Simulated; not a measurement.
# HfI2, r2SCAN: a self-consistent calculation at fixed positions

Program: an electronic-structure code (development build), plane waves with its own PAW datasets. The cell is a known structure type with other elements put in, then strained and with its atoms displaced. It was generated, and needn't be a real material.

## Input

Lengths are in Å, energies in eV and positions fractional. Keys for the starting density, mixing and convergence are left out.

```yaml
crystal:
  lattice:
    - [2.237123, 3.853452, 0.015018]
    - [-2.213034, 3.839544, 0.023258]
    - [-0.012802, 0.034332, 6.857037]
  atoms:
    - { symbol: Hf, position: [0.015213, 0.998799, 0.005973] }
    - { symbol: I, position: [0.347411, 0.315547, 0.255602] }
    - { symbol: I, position: [0.673799, 0.689501, 0.740314] }
kpoints:
  mp_grid: { grid: [5, 5, 3], shift: [0.0, 0.0, 0.5] }
magnetization:
  spin_polarized: false
scf:
  occupations: { method: methfessel_paxton, width: 0.018 }
  lower_state_search: "off"
hamiltonian:
  pseudopotentials: { kind: paw }
  xc: r2scan
basis:
  ecutwfc: 500
```

## Result

- Free energy: -30789.8415 eV per cell, -10263.2805 eV per atom (its zero depends on the PAW datasets)
- Energy extrapolated to zero smearing: -30789.8416 eV per cell
- Valence electrons: 60
- k-points at the start of the run: 38
- Spin: not polarised

Electrons near each atom are the smooth valence density's integral over a sphere (radii in Å: Hf 1.40, I 1.40). The spheres may overlap, only waves up to 11 Å⁻¹ are summed, and the values aren't ionic charges.

| Atom | Electrons |
|---|---|
| Hf 1 | 23.68 |
| I 2 | 15.08 |
| I 3 | 15.07 |

Long-wave Fourier components of the smooth valence density, as its integral over the cell times exp(-iG·r), in electrons:

| h k l | d, Å | Re | Im |
|---|---|---|---|
| 0 0 1 | 6.857 | 22.1 | -0.90 |
| 1 0 0 | 3.862 | 7.25 | -1.06 |
| 1 1 0 | 3.846 | 5.59 | -0.58 |
| 0 1 0 | 3.841 | 10.5 | 0.31 |
| 0 0 2 | 3.428 | -3.73 | -2.00 |
| 1 1 1 | 3.369 | 36.8 | -3.62 |
| 1 0 1 | 3.368 | 0.05 | -1.49 |
| 0 1 1 | 3.363 | -1.46 | -0.50 |
| 1 0 -1 | 3.363 | 37.8 | -2.61 |
| 1 1 -1 | 3.340 | 1.37 | 0.70 |
| 0 1 -1 | 3.340 | 39.1 | 0.25 |
| 1 1 2 | 2.572 | 24.1 | -3.02 |
| 0 1 2 | 2.568 | 23.6 | -0.96 |
| 1 0 2 | 2.566 | 25.6 | -3.05 |

This state isn't known to be the ground state.
